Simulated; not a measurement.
# Cl8Ba4, a composed functional: a self-consistent calculation at fixed positions

Program: an electronic-structure code (development build), plane waves with its own PAW datasets. The cell matches entry 1527182 of the Crystallography Open Database, at 1.047 times its volume per atom.

## Input

Lengths are in Å, energies in eV and positions fractional. Keys for the starting density, mixing and convergence are left out.

```yaml
crystal:
  lattice:
    - [7.98710361, 0.0, 0.0]
    - [0.0, 4.80444847, 0.0]
    - [0.0, 0.0, 9.56726041]
  atoms:
    - { symbol: Cl, position: [0.1504, 0.25, 0.413] }
    - { symbol: Cl, position: [0.3496, 0.75, 0.913] }
    - { symbol: Cl, position: [0.6504, 0.25, 0.087] }
    - { symbol: Cl, position: [0.8496, 0.75, 0.587] }
    - { symbol: Ba, position: [0.2514, 0.25, 0.1209] }
    - { symbol: Ba, position: [0.2486, 0.75, 0.6209] }
    - { symbol: Ba, position: [0.7514, 0.25, 0.3791] }
    - { symbol: Ba, position: [0.7486, 0.75, 0.8791] }
    - { symbol: Cl, position: [0.029, 0.25, 0.8392] }
    - { symbol: Cl, position: [0.471, 0.75, 0.3392] }
    - { symbol: Cl, position: [0.529, 0.25, 0.6608] }
    - { symbol: Cl, position: [0.971, 0.75, 0.1608] }
kpoints:
  mp_grid: { grid: [3, 4, 2], shift: [0.0, 0.5, 0.0] }
magnetization:
  spin_polarized: false
scf:
  occupations: { method: fermi_dirac, width: 0.058 }
  lower_state_search: "off"
hamiltonian:
  pseudopotentials: { kind: paw }
  xc: { exchange: rpbe, correlation: lda }
basis:
  ecutwfc: 420
```

## Result

- Free energy: -32936.7815 eV per cell, -2744.7318 eV per atom (its zero depends on the PAW datasets)
- Energy extrapolated to zero smearing: -32936.7815 eV per cell
- Valence electrons: 96
- k-points at the start of the run: 8
- Spin: not polarised

Electrons near each atom are the smooth valence density's integral over a sphere (radii in Å: Cl 1.28, Ba 1.40). The spheres may overlap, only waves up to 11 Å⁻¹ are summed, and the values aren't ionic charges.

| Atom | Electrons |
|---|---|
| Cl 1 | 6.32 |
| Cl 2 | 6.32 |
| Cl 3 | 6.32 |
| Cl 4 | 6.32 |
| Ba 5 | 7.33 |
| Ba 6 | 7.33 |
| Ba 7 | 7.33 |
| Ba 8 | 7.33 |
| Cl 9 | 6.28 |
| Cl 10 | 6.28 |
| Cl 11 | 6.28 |
| Cl 12 | 6.28 |

Long-wave Fourier components of the smooth valence density, as its integral over the cell times exp(-iG·r), in electrons:

| h k l | d, Å | Re | Im |
|---|---|---|---|
| 1 0 1 | 6.131 | 0.39 | 0.00 |
| 1 0 -1 | 6.131 | 0.39 | 0.00 |
| 0 0 2 | 4.784 | 1.86 | 0.00 |
| 0 1 1 | 4.293 | -8.50 | 0.00 |
| 0 1 -1 | 4.293 | 8.50 | 0.00 |
| 1 0 2 | 4.104 | -3.44 | 0.00 |
| 1 0 -2 | 4.104 | 3.44 | 0.00 |
| 2 0 0 | 3.994 | -8.40 | 0.00 |
| 1 1 1 | 3.782 | -2.94 | 0.00 |
| 1 1 -1 | 3.782 | -2.94 | 0.00 |
| 1 -1 1 | 3.782 | 2.94 | 0.00 |
| 1 -1 -1 | 3.782 | 2.94 | 0.00 |
| 2 0 1 | 3.685 | -3.39 | 0.00 |
| 2 0 -1 | 3.685 | 3.39 | 0.00 |

This state isn't known to be the ground state.
